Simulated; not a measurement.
# Hf4Si4Te4, r2SCAN: a self-consistent calculation at fixed positions

Program: an electronic-structure code (development build), plane waves with its own PAW datasets. The cell is a slab in vacuum. It was generated, and needn't be a real material.

## Input

Lengths are in Å, energies in eV and positions fractional. Keys for the starting density, mixing and convergence are left out.

```yaml
crystal:
  lattice:
    - [3.636589, 0.0, 0.0]
    - [0.144019, -3.601615, 0.0]
    - [0.0, 0.0, 33.86825631]
  atoms:
    - { symbol: Hf, position: [0.548815, 0.066293, 0.30348959] }
    - { symbol: Hf, position: [0.578823, 0.093713, 0.582475] }
    - { symbol: Hf, position: [0.02431, 0.558182, 0.46110476] }
    - { symbol: Hf, position: [0.043371, 0.601135, 0.74902753] }
    - { symbol: Si, position: [0.913279, 0.958418, 0.25097247] }
    - { symbol: Si, position: [0.005303, 0.088175, 0.51874861] }
    - { symbol: Si, position: [0.517903, 0.523786, 0.2558044] }
    - { symbol: Si, position: [0.481915, 0.558707, 0.52593562] }
    - { symbol: Te, position: [0.558099, 0.093647, 0.41878149] }
    - { symbol: Te, position: [0.527315, 0.124524, 0.70773816] }
    - { symbol: Te, position: [0.946742, 0.533766, 0.34217695] }
    - { symbol: Te, position: [0.017773, 0.600381, 0.62120352] }
kpoints:
  mp_grid: { grid: [5, 5, 1], shift: [0.5, 0.5, 0.0] }
magnetization:
  spin_polarized: false
scf:
  occupations: { method: methfessel_paxton, width: 0.0142 }
  lower_state_search: "off"
hamiltonian:
  pseudopotentials: { kind: paw }
  xc: r2scan
efield:
  axis: 3
  dipole_correction: true
basis:
  ecutwfc: 500
```

## Result

- Free energy: -93468.0216 eV per cell, -7789.0018 eV per atom (its zero depends on the PAW datasets)
- Energy extrapolated to zero smearing: -93468.0216 eV per cell
- Valence electrons: 184
- k-points at the start of the run: 13
- Spin: not polarised

Electrons near each atom are the smooth valence density's integral over a sphere (radii in Å: Hf 1.40, Si 1.40, Te 1.40). The spheres may overlap, only waves up to 11 Å⁻¹ are summed, and the values aren't ionic charges.

| Atom | Electrons |
|---|---|
| Hf 1 | 24.66 |
| Hf 2 | 24.15 |
| Hf 3 | 24.05 |
| Hf 4 | 23.78 |
| Si 5 | 3.80 |
| Si 6 | 3.67 |
| Si 7 | 3.87 |
| Si 8 | 3.65 |
| Te 9 | 14.29 |
| Te 10 | 14.26 |
| Te 11 | 14.37 |
| Te 12 | 14.35 |

Long-wave Fourier components of the smooth valence density, as its integral over the cell times exp(-iG·r), in electrons:

| h k l | d, Å | Re | Im |
|---|---|---|---|
| 0 0 1 | 33.868 | -103 | 6.43 |
| 0 0 2 | 16.934 | -21.1 | 7.94 |
| 0 0 3 | 11.289 | 31.8 | -10.0 |
| 0 0 4 | 8.467 | 20.1 | -14.8 |
| 0 0 5 | 6.774 | -12.0 | 14.7 |
| 0 0 6 | 5.645 | -37.3 | 34.7 |
| 0 0 7 | 4.838 | 43.4 | -69.2 |
| 0 0 8 | 4.234 | -13.6 | 38.9 |
| 0 0 9 | 3.763 | 1.16 | 7.18 |
| 1 0 0 | 3.634 | 2.01 | 16.1 |
| 1 0 1 | 3.613 | 11.0 | 4.79 |
| 1 0 -1 | 3.613 | -10.1 | -28.4 |
| 0 1 0 | 3.602 | -2.51 | -4.96 |
| 0 1 1 | 3.581 | -8.85 | -7.17 |

This state isn't known to be the ground state.
